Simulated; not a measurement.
# In4Li2Ru2, a composed functional: a self-consistent calculation at fixed positions

Program: an electronic-structure code (development build), plane waves with its own PAW datasets. The cell is strained, with displaced atoms. It was generated, and needn't be a real material.

## Input

Lengths are in Å, energies in eV and positions fractional. Keys for the starting density, mixing and convergence are left out.

```yaml
crystal:
  lattice:
    - [-3.310594, 6.631565, 3.416426]
    - [3.197232, 0.030543, 3.241978]
    - [3.217102, 3.2637, 0.010673]
  atoms:
    - { symbol: In, position: [0.144174, 0.379713, 0.226691] }
    - { symbol: In, position: [0.61823, 0.877956, 0.267175] }
    - { symbol: In, position: [0.375592, 0.085158, 0.748877] }
    - { symbol: In, position: [0.877941, 0.6204, 0.73477] }
    - { symbol: Li, position: [0.973784, 0.977676, 0.019893] }
    - { symbol: Li, position: [0.510819, 0.521535, 0.972526] }
    - { symbol: Ru, position: [0.241053, 0.75184, 0.501365] }
    - { symbol: Ru, position: [0.743486, 0.247393, 0.537441] }
kpoints:
  mp_grid: { grid: [3, 5, 5], shift: [0.0, 0.0, 0.5] }
magnetization:
  spin_polarized: false
scf:
  occupations: { method: methfessel_paxton, width: 0.0642 }
  lower_state_search: "off"
hamiltonian:
  pseudopotentials: { kind: paw }
  xc: { exchange: slater, correlation: pbe }
basis:
  ecutwfc: 420
```

## Result

- Free energy: -33424.2590 eV per cell, -4178.0324 eV per atom (its zero depends on the PAW datasets)
- Energy extrapolated to zero smearing: -33424.2591 eV per cell
- Valence electrons: 90
- k-points at the start of the run: 38
- Spin: not polarised

Electrons near each atom are the smooth valence density's integral over a sphere (radii in Å: In 1.40, Li 1.40, Ru 1.40). The spheres may overlap, only waves up to 11 Å⁻¹ are summed, and the values aren't ionic charges.

| Atom | Electrons |
|---|---|
| In 1 | 11.57 |
| In 2 | 11.58 |
| In 3 | 11.57 |
| In 4 | 11.58 |
| Li 5 | 2.87 |
| Li 6 | 2.94 |
| Ru 7 | 15.10 |
| Ru 8 | 15.04 |

Long-wave Fourier components of the smooth valence density, as its integral over the cell times exp(-iG·r), in electrons:

| h k l | d, Å | Re | Im |
|---|---|---|---|
| 1 0 0 | 7.704 | -1.09 | -0.78 |
| 1 0 1 | 3.917 | -2.73 | -1.03 |
| 0 1 0 | 3.897 | 1.49 | 2.30 |
| 0 1 1 | 3.885 | -0.25 | -1.22 |
| 2 0 0 | 3.852 | -20.1 | -1.60 |
| 1 1 1 | 3.764 | -14.7 | 2.29 |
| 0 0 1 | 3.748 | -19.0 | 3.03 |
| 1 -1 0 | 3.718 | -21.0 | -0.64 |
| 2 0 1 | 3.281 | -7.82 | 0.44 |
| 1 1 0 | 3.279 | -7.49 | 0.20 |
| 1 -1 -1 | 3.235 | -7.33 | 7.33 |
| 2 1 1 | 3.034 | -2.62 | -0.60 |
| 1 0 -1 | 3.004 | 3.51 | -1.51 |
| 2 -1 0 | 2.981 | 2.15 | -0.60 |

This state isn't known to be the ground state.
